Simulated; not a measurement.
# P4Nb4Zr4, a composed functional: a self-consistent calculation at fixed positions

Program: an electronic-structure code (development build), plane waves with its own PAW datasets. The cell is strained, with displaced atoms. It was generated, and needn't be a real material.

## Input

Lengths are in Å, energies in eV and positions fractional. Keys for the starting density, mixing and convergence are left out.

```yaml
crystal:
  lattice:
    - [6.883461, -0.021478, -0.142985]
    - [-0.011137, 3.491327, -0.052655]
    - [-0.173112, -0.122944, 8.104224]
  atoms:
    - { symbol: P, position: [0.252505, 0.283615, 0.65524] }
    - { symbol: P, position: [0.239896, 0.759211, 0.167302] }
    - { symbol: P, position: [0.800695, 0.234907, 0.864571] }
    - { symbol: P, position: [0.741564, 0.74562, 0.360499] }
    - { symbol: Nb, position: [0.140013, 0.248774, 0.95468] }
    - { symbol: Nb, position: [0.363882, 0.75766, 0.45846] }
    - { symbol: Nb, position: [0.639989, 0.232086, 0.56297] }
    - { symbol: Nb, position: [0.862457, 0.75721, 0.05879] }
    - { symbol: Zr, position: [0.017544, 0.25291, 0.307533] }
    - { symbol: Zr, position: [0.478224, 0.772407, 0.814887] }
    - { symbol: Zr, position: [0.536788, 0.270277, 0.179073] }
    - { symbol: Zr, position: [0.946098, 0.779496, 0.667152] }
kpoints:
  mp_grid: { grid: [3, 5, 3], shift: [0.0, 0.5, 0.5] }
magnetization:
  spin_polarized: false
scf:
  occupations: { method: fermi_dirac }
  lower_state_search: "off"
hamiltonian:
  pseudopotentials: { kind: paw }
  xc: { exchange: { b88: 0.81, rpbe: 0.19 }, correlation: pbe }
basis:
  ecutwfc: 420
```

## Result

- Free energy: -38095.2068 eV per cell, -3174.6006 eV per atom (its zero depends on the PAW datasets)
- Energy extrapolated to zero smearing: -38095.1195 eV per cell
- Valence electrons: 120
- k-points at the start of the run: 23
- Spin: not polarised

Electrons near each atom are the smooth valence density's integral over a sphere (radii in Å: P 1.39, Nb 1.40, Zr 1.40). The spheres may overlap, only waves up to 11 Å⁻¹ are summed, and the values aren't ionic charges.

| Atom | Electrons |
|---|---|
| P 1 | 5.05 |
| P 2 | 5.15 |
| P 3 | 5.36 |
| P 4 | 5.17 |
| Nb 5 | 11.73 |
| Nb 6 | 11.73 |
| Nb 7 | 11.82 |
| Nb 8 | 11.89 |
| Zr 9 | 10.34 |
| Zr 10 | 10.22 |
| Zr 11 | 10.22 |
| Zr 12 | 10.32 |

Long-wave Fourier components of the smooth valence density, as its integral over the cell times exp(-iG·r), in electrons:

| h k l | d, Å | Re | Im |
|---|---|---|---|
| 0 0 1 | 8.096 | -0.40 | -0.25 |
| 1 0 0 | 6.879 | 0.92 | 3.13 |
| 1 0 -1 | 5.355 | 11.7 | 1.26 |
| 1 0 1 | 5.136 | 10.5 | -2.63 |
| 0 0 2 | 4.048 | 4.44 | -4.61 |
| 1 0 -2 | 3.555 | -10.2 | -1.12 |
| 0 1 0 | 3.490 | 2.80 | -0.05 |
| 2 0 0 | 3.439 | 10.9 | 2.69 |
| 1 0 2 | 3.426 | 10.7 | -1.19 |
| 0 1 -1 | 3.241 | 6.29 | -4.79 |
| 2 0 -1 | 3.215 | 1.58 | -0.92 |
| 0 1 1 | 3.170 | -7.86 | 0.45 |
| 1 -1 0 | 3.122 | 1.08 | 2.28 |
| 2 0 1 | 3.119 | -0.62 | -2.60 |

This state isn't known to be the ground state.
